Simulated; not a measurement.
# IrSe6Sr, PBE0: a self-consistent calculation at fixed positions

Program: an electronic-structure code (development build), plane waves with its own PAW datasets. The cell is a known structure type with other elements put in, at an estimated volume. It was generated, and needn't be a real material.

## Input

Lengths are in Å, energies in eV and positions fractional. Keys for the starting density, mixing and convergence are left out.

```yaml
crystal:
  lattice:
    - [4.496073, 2.595814, 2.951221]
    - [-4.496073, 2.595814, 2.951221]
    - [0.0, -5.191617, 2.951221]
  atoms:
    - { symbol: Ir, position: [0.0, 0.0, 0.0] }
    - { symbol: Se, position: [0.2369, 0.3236, 0.9315] }
    - { symbol: Se, position: [0.9315, 0.2369, 0.3236] }
    - { symbol: Se, position: [0.3236, 0.9315, 0.2369] }
    - { symbol: Se, position: [0.7631, 0.6764, 0.0685] }
    - { symbol: Se, position: [0.0685, 0.7631, 0.6764] }
    - { symbol: Se, position: [0.6764, 0.0685, 0.7631] }
    - { symbol: Sr, position: [0.5, 0.5001, 0.5] }
kpoints:
  mp_grid: { grid: [2, 2, 2], shift: [0, 0, 0] }
magnetization:
  spin_polarized: false
scf:
  occupations: { method: cold, width: 0.0338 }
hamiltonian:
  pseudopotentials: { kind: paw }
  xc: pbe0
basis:
  ecutwfc: 420
```

## Result

The hybrid ran on the mesh above. Its free energy and density were then corrected to a 3×3×3 mesh, by adding the change that a PBE run showed between the two meshes.

- Free energy: -48303.6381 eV per cell, -6037.9548 eV per atom (its zero depends on the PAW datasets)
- Valence electrons: 123
- k-points at the start of the run: 8
- Spin: not polarised

Electrons near each atom are the smooth valence density's integral over a sphere (radii in Å: Ir 1.40, Se 1.40, Sr 1.40). The spheres may overlap, only waves up to 11 Å⁻¹ are summed, and the values aren't ionic charges.

| Atom | Electrons |
|---|---|
| Ir 1 | 16.58 |
| Se 2 | 14.89 |
| Se 3 | 14.89 |
| Se 4 | 14.89 |
| Se 5 | 14.89 |
| Se 6 | 14.89 |
| Se 7 | 14.89 |
| Sr 8 | 7.89 |

Long-wave Fourier components of the smooth valence density, as its integral over the cell times exp(-iG·r), in electrons:

| h k l | d, Å | Re | Im |
|---|---|---|---|
| 0 1 0 | 5.847 | 22.4 | 0.00 |
| 1 0 0 | 5.847 | 22.4 | 0.00 |
| 0 0 1 | 5.847 | 22.4 | 0.00 |
| 1 0 -1 | 4.496 | 12.7 | 0.00 |
| 0 1 -1 | 4.496 | 12.7 | 0.00 |
| 1 -1 0 | 4.496 | 12.7 | 0.00 |
| 1 1 0 | 3.849 | 6.20 | 0.00 |
| 0 1 1 | 3.849 | 6.20 | 0.00 |
| 1 0 1 | 3.849 | 6.19 | 0.00 |
| 1 1 -1 | 3.564 | 26.7 | 0.00 |
| 1 -1 1 | 3.564 | 26.7 | 0.00 |
| 1 -1 -1 | 3.564 | 26.8 | 0.00 |
| 1 1 1 | 2.951 | -58.3 | 0.00 |
| 0 2 0 | 2.924 | -6.03 | -0.01 |

This state isn't known to be the ground state.
